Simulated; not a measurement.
# Sb4As4P, a composed functional: a self-consistent calculation at fixed positions

Program: an electronic-structure code (development build), plane waves with its own PAW datasets. The cell is a crystal's, with a point defect. It was generated, and needn't be a real material.

## Input

Lengths are in Å, energies in eV and positions fractional. Keys for the starting density, mixing and convergence are left out.

```yaml
crystal:
  lattice:
    - [-3.191095, -0.006038, 3.206907]
    - [3.164172, -6.387014, 3.192059]
    - [3.196886, 6.407653, 3.200622]
  atoms:
    - { symbol: Sb, position: [0.909289, 0.988335, 0.992786] }
    - { symbol: Sb, position: [0.004777, 0.539083, 0.512862] }
    - { symbol: Sb, position: [0.499837, 0.026541, 0.496433] }
    - { symbol: Sb, position: [0.503778, 0.504198, 0.992012] }
    - { symbol: As, position: [0.968377, 0.112966, 0.404649] }
    - { symbol: As, position: [0.043623, 0.592683, 0.86159] }
    - { symbol: As, position: [0.465112, 0.102985, 0.895839] }
    - { symbol: As, position: [0.460381, 0.621532, 0.366756] }
    - { symbol: P, position: [0.994966, 0.288995, 0.914265] }
kpoints:
  mp_grid: { grid: [4, 3, 3], shift: [0.5, 0.5, 0.0] }
magnetization:
  spin_polarized: false
scf:
  occupations: { method: fermi_dirac }
  lower_state_search: "off"
hamiltonian:
  pseudopotentials: { kind: paw }
  xc: { exchange: rpbe, correlation: pbe }
basis:
  ecutwfc: 420
```

## Result

- Free energy: -46174.5318 eV per cell, -5130.5035 eV per atom (its zero depends on the PAW datasets)
- Energy extrapolated to zero smearing: -46174.4554 eV per cell
- Valence electrons: 125
- k-points at the start of the run: 18
- Spin: not polarised

Electrons near each atom are the smooth valence density's integral over a sphere (radii in Å: Sb 1.40, As 1.40, P 1.39). The spheres may overlap, only waves up to 11 Å⁻¹ are summed, and the values aren't ionic charges.

| Atom | Electrons |
|---|---|
| Sb 1 | 13.13 |
| Sb 2 | 13.06 |
| Sb 3 | 13.12 |
| Sb 4 | 13.12 |
| As 5 | 14.03 |
| As 6 | 14.13 |
| As 7 | 14.09 |
| As 8 | 13.95 |
| P 9 | 4.49 |

Long-wave Fourier components of the smooth valence density, as its integral over the cell times exp(-iG·r), in electrons:

| h k l | d, Å | Re | Im |
|---|---|---|---|
| 0 0 1 | 7.387 | 2.83 | 5.14 |
| 0 1 0 | 7.355 | -0.82 | -1.93 |
| 0 1 -1 | 6.397 | -4.64 | -1.22 |
| 1 0 0 | 4.524 | 1.42 | -0.38 |
| 0 1 1 | 4.509 | 0.85 | -5.08 |
| 1 1 0 | 3.863 | -0.09 | 9.85 |
| 1 0 1 | 3.862 | -0.10 | 8.22 |
| 0 1 -2 | 3.862 | 5.85 | -6.46 |
| 1 0 -1 | 3.854 | -5.68 | -3.52 |
| 0 2 -1 | 3.849 | 3.82 | 7.61 |
| 1 -1 0 | 3.844 | -6.93 | 10.3 |
| 1 1 -1 | 3.698 | 26.1 | 41.3 |
| 0 0 2 | 3.693 | 46.0 | 46.8 |
| 1 -1 1 | 3.689 | 34.9 | -33.0 |

This state isn't known to be the ground state.
